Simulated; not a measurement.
# TeO2H2, r2SCAN: a self-consistent calculation at fixed positions

Program: an electronic-structure code (development build), plane waves with its own PAW datasets. The system is an isolated atom, molecule or cluster in a periodic box.

## Input

Lengths are in Å, energies in eV and positions fractional. Keys for the starting density, mixing and convergence are left out.

```yaml
crystal:
  lattice:
    - [13.037088, 0.0, 0.0]
    - [0.0, 13.037088, 0.0]
    - [0.0, 0.0, 13.037088]
  atoms:
    - { symbol: Te, position: [0.5, 0.5, 0.5] }
    - { symbol: O, position: [0.5, 0.5, 0.646092111] }
    - { symbol: H, position: [0.5, 0.567499734, 0.677540851] }
    - { symbol: O, position: [0.5, 0.5, 0.353907889] }
    - { symbol: H, position: [0.5, 0.567499734, 0.322459149] }
kpoints:
  mp_grid: { grid: [1, 1, 1], shift: [0.0, 0.0, 0.0] }
magnetization:
  spin_polarized: false
scf:
  occupations: { method: fermi_dirac, width: 0.0652 }
  lower_state_search: "off"
hamiltonian:
  pseudopotentials: { kind: paw }
  xc: r2scan
basis:
  ecutwfc: 500
```

## Result

- Free energy: -8159.2951 eV per cell, -1631.8590 eV per atom (its zero depends on the PAW datasets)
- Energy extrapolated to zero smearing: -8159.2469 eV per cell
- Valence electrons: 30
- k-points at the start of the run: 1
- Spin: not polarised

Electrons near each atom are the smooth valence density's integral over a sphere (radii in Å: Te 1.40, O 0.95, H 0.66). The spheres may overlap, only waves up to 11 Å⁻¹ are summed, and the values aren't ionic charges.

| Atom | Electrons |
|---|---|
| Te 1 | 14.42 |
| O 2 | 5.88 |
| H 3 | 1.04 |
| O 4 | 5.88 |
| H 5 | 1.04 |

Long-wave Fourier components of the smooth valence density, as its integral over the cell times exp(-iG·r), in electrons:

| h k l | d, Å | Re | Im |
|---|---|---|---|
| 0 0 1 | 13.037 | -23.4 | 0.00 |
| 0 1 0 | 13.037 | -29.0 | 0.57 |
| 1 0 0 | 13.037 | -29.2 | 0.00 |
| 0 1 1 | 9.219 | 22.7 | -0.29 |
| 0 1 -1 | 9.219 | 22.7 | -0.29 |
| 1 0 1 | 9.219 | 22.8 | 0.00 |
| 1 0 -1 | 9.219 | 22.8 | 0.00 |
| 1 1 0 | 9.219 | 28.3 | -0.55 |
| 1 -1 0 | 9.219 | 28.3 | 0.55 |
| 1 1 1 | 7.527 | -22.1 | 0.28 |
| 1 1 -1 | 7.527 | -22.1 | 0.28 |
| 1 -1 1 | 7.527 | -22.1 | -0.28 |
| 1 -1 -1 | 7.527 | -22.1 | -0.28 |
| 0 0 2 | 6.519 | 9.87 | 0.00 |

This state isn't known to be the ground state.
